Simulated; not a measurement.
# Cm2Cl6, LDA +U: a self-consistent calculation at fixed positions

Program: an electronic-structure code (development build), plane waves with its own PAW datasets. The cell is strained, with displaced atoms. It was generated, and needn't be a real material.

## Input

Lengths are in Å, energies in eV and positions fractional. Keys for the starting density, mixing and convergence are left out.

```yaml
crystal:
  lattice:
    - [3.75379, 6.477921, -0.036829]
    - [-3.523272, 6.344831, -0.094576]
    - [0.032772, -0.043055, 4.33889]
  atoms:
    - { symbol: Cm, position: [0.348006, 0.321283, 0.223216], spin: 7.0 }
    - { symbol: Cm, position: [0.647907, 0.672802, 0.77278], spin: 7.0 }
    - { symbol: Cl, position: [0.384083, 0.919959, 0.281137] }
    - { symbol: Cl, position: [0.085602, 0.303372, 0.725042] }
    - { symbol: Cl, position: [0.714223, 0.374173, 0.249575] }
    - { symbol: Cl, position: [0.598623, 0.072003, 0.728569] }
    - { symbol: Cl, position: [0.924948, 0.677464, 0.223459] }
    - { symbol: Cl, position: [0.284564, 0.629467, 0.76225] }
kpoints:
  mp_grid: { grid: [3, 3, 4], shift: [0.0, 0.0, 0.0] }
magnetization:
  spin_polarized: true
scf:
  occupations: { method: fermi_dirac }
hamiltonian:
  pseudopotentials: { kind: paw }
  xc: lda
  hubbard:
    projectors: all-electron-ortho-atomic
    sites:
      - { species: Cm, l: f, u_eff: 5.23 }
      - { species: Cl, l: p, u_eff: 0.0 }
    v: [{ species: [Cm, Cl], l: [f, p], v: 1.1, r_cut: 3.286 }]
basis:
  ecutwfc: 420
```

## Result

- Free energy: -37843.9862 eV per cell, -4730.4983 eV per atom (its zero depends on the PAW datasets)
- Energy extrapolated to zero smearing: -37843.9862 eV per cell
- Valence electrons: 78
- k-points at the start of the run: 19
- Spin: collinear
- Total spin moment of the cell: about 14.0 μB

Electrons near each atom are the smooth valence density's integral over a sphere (radii in Å: Cm 1.40, Cl 1.28). The spheres may overlap, only waves up to 11 Å⁻¹ are summed, and the values aren't ionic charges. The spin moments are the program's own, from other spheres that don't overlap.

| Atom | Electrons | Spin moment, μB |
|---|---|---|
| Cm 1 | 15.17 | 6.74 |
| Cm 2 | 15.18 | 6.71 |
| Cl 3 | 6.24 | -0.01 |
| Cl 4 | 6.19 | -0.01 |
| Cl 5 | 6.19 | -0.01 |
| Cl 6 | 6.26 | -0.01 |
| Cl 7 | 6.20 | -0.01 |
| Cl 8 | 6.19 | -0.01 |

Long-wave Fourier components of the smooth valence density, as its integral over the cell times exp(-iG·r), in electrons:

| h k l | d, Å | Re | Im |
|---|---|---|---|
| 1 0 0 | 6.427 | -19.1 | -1.12 |
| 1 1 0 | 6.407 | -17.8 | -1.17 |
| 0 1 0 | 6.228 | -15.7 | -0.15 |
| 0 0 1 | 4.338 | 2.75 | 0.10 |
| 2 1 0 | 3.743 | 14.5 | 0.78 |
| 1 -1 0 | 3.636 | 9.86 | -0.53 |
| 1 1 -1 | 3.627 | -13.4 | 1.42 |
| 1 2 0 | 3.626 | 12.1 | 1.14 |
| 1 0 1 | 3.602 | -11.4 | -0.33 |
| 0 1 -1 | 3.600 | 10.8 | 0.80 |
| 1 0 -1 | 3.589 | 9.50 | 1.01 |
| 1 1 1 | 3.558 | 11.7 | 1.62 |
| 0 1 1 | 3.521 | -16.9 | 1.37 |
| 2 0 0 | 3.213 | -7.20 | -0.28 |

This state isn't known to be the ground state. An open f shell has many self-consistent states, and a run often ends in a higher one.
